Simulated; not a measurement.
# Cs2Pd4F10, PBE: a self-consistent calculation at fixed positions

Program: an electronic-structure code (development build), plane waves with its own PAW datasets. The cell is strained, with displaced atoms. It was generated, and needn't be a real material.

## Input

Lengths are in Å, energies in eV and positions fractional. Keys for the starting density, mixing and convergence are left out.

```yaml
crystal:
  lattice:
    - [-3.196132, 3.883014, 5.302248]
    - [6.401744, 0.009382, -0.001148]
    - [3.207514, 3.895944, -5.304847]
  atoms:
    - { symbol: Cs, position: [0.648438, 0.398558, 0.872084] }
    - { symbol: Cs, position: [0.356136, 0.622441, 0.128577] }
    - { symbol: Pd, position: [0.013372, 0.999201, 0.009451] }
    - { symbol: Pd, position: [0.507701, 0.008918, 0.491659] }
    - { symbol: Pd, position: [0.992266, 0.009565, 0.498158] }
    - { symbol: Pd, position: [0.002198, 0.516082, 0.483808] }
    - { symbol: F, position: [0.338196, 0.063465, 0.179192] }
    - { symbol: F, position: [0.676613, 0.91752, 0.840376] }
    - { symbol: F, position: [0.04602, 0.370274, 0.815682] }
    - { symbol: F, position: [0.697736, 0.870705, 0.458312] }
    - { symbol: F, position: [0.954692, 0.135546, 0.183517] }
    - { symbol: F, position: [0.303354, 0.623747, 0.546846] }
    - { symbol: F, position: [0.960931, 0.623367, 0.202172] }
    - { symbol: F, position: [0.307119, 0.131637, 0.55927] }
    - { symbol: F, position: [0.042438, 0.882509, 0.796605] }
    - { symbol: F, position: [0.689212, 0.374532, 0.461067] }
kpoints:
  mp_grid: { grid: [3, 4, 3], shift: [0.5, 0.5, 0.0] }
magnetization:
  spin_polarized: false
scf:
  occupations: { method: fermi_dirac }
  lower_state_search: "off"
hamiltonian:
  pseudopotentials: { kind: paw }
  xc: pbe
basis:
  ecutwfc: 420
```

## Result

- Free energy: -47313.1182 eV per cell, -2957.0699 eV per atom (its zero depends on the PAW datasets)
- Energy extrapolated to zero smearing: -47312.9388 eV per cell
- Valence electrons: 160
- k-points at the start of the run: 18
- Spin: not polarised

Electrons near each atom are the smooth valence density's integral over a sphere (radii in Å: Cs 1.40, Pd 1.40, F 0.96). The spheres may overlap, only waves up to 11 Å⁻¹ are summed, and the values aren't ionic charges.

| Atom | Electrons |
|---|---|
| Cs 1 | 6.70 |
| Cs 2 | 6.70 |
| Pd 3 | 17.19 |
| Pd 4 | 17.16 |
| Pd 5 | 17.74 |
| Pd 6 | 17.80 |
| F 7 | 6.69 |
| F 8 | 6.65 |
| F 9 | 6.67 |
| F 10 | 6.75 |
| F 11 | 6.70 |
| F 12 | 6.72 |
| F 13 | 6.79 |
| F 14 | 6.68 |
| F 15 | 6.73 |
| F 16 | 6.69 |

Long-wave Fourier components of the smooth valence density, as its integral over the cell times exp(-iG·r), in electrons:

| h k l | d, Å | Re | Im |
|---|---|---|---|
| 0 0 1 | 6.275 | -32.3 | -2.87 |
| 1 0 0 | 6.271 | 33.7 | 0.20 |
| 1 -1 -1 | 5.482 | 31.6 | -3.77 |
| 0 1 0 | 5.480 | 32.8 | 0.30 |
| 1 0 -1 | 5.303 | 12.5 | -0.54 |
| 0 1 1 | 4.950 | 0.87 | 0.02 |
| 1 -1 0 | 4.936 | -0.81 | -0.50 |
| 1 0 1 | 3.889 | 7.49 | -2.97 |
| 1 -1 -2 | 3.620 | 3.20 | 5.81 |
| 1 1 0 | 3.617 | -1.74 | 0.95 |
| 0 1 -1 | 3.613 | 1.26 | 0.01 |
| 2 -1 -1 | 3.613 | -2.82 | -1.80 |
| 1 0 -2 | 3.219 | 26.1 | 1.48 |
| 2 0 -1 | 3.218 | -25.0 | 2.58 |

This state isn't known to be the ground state.
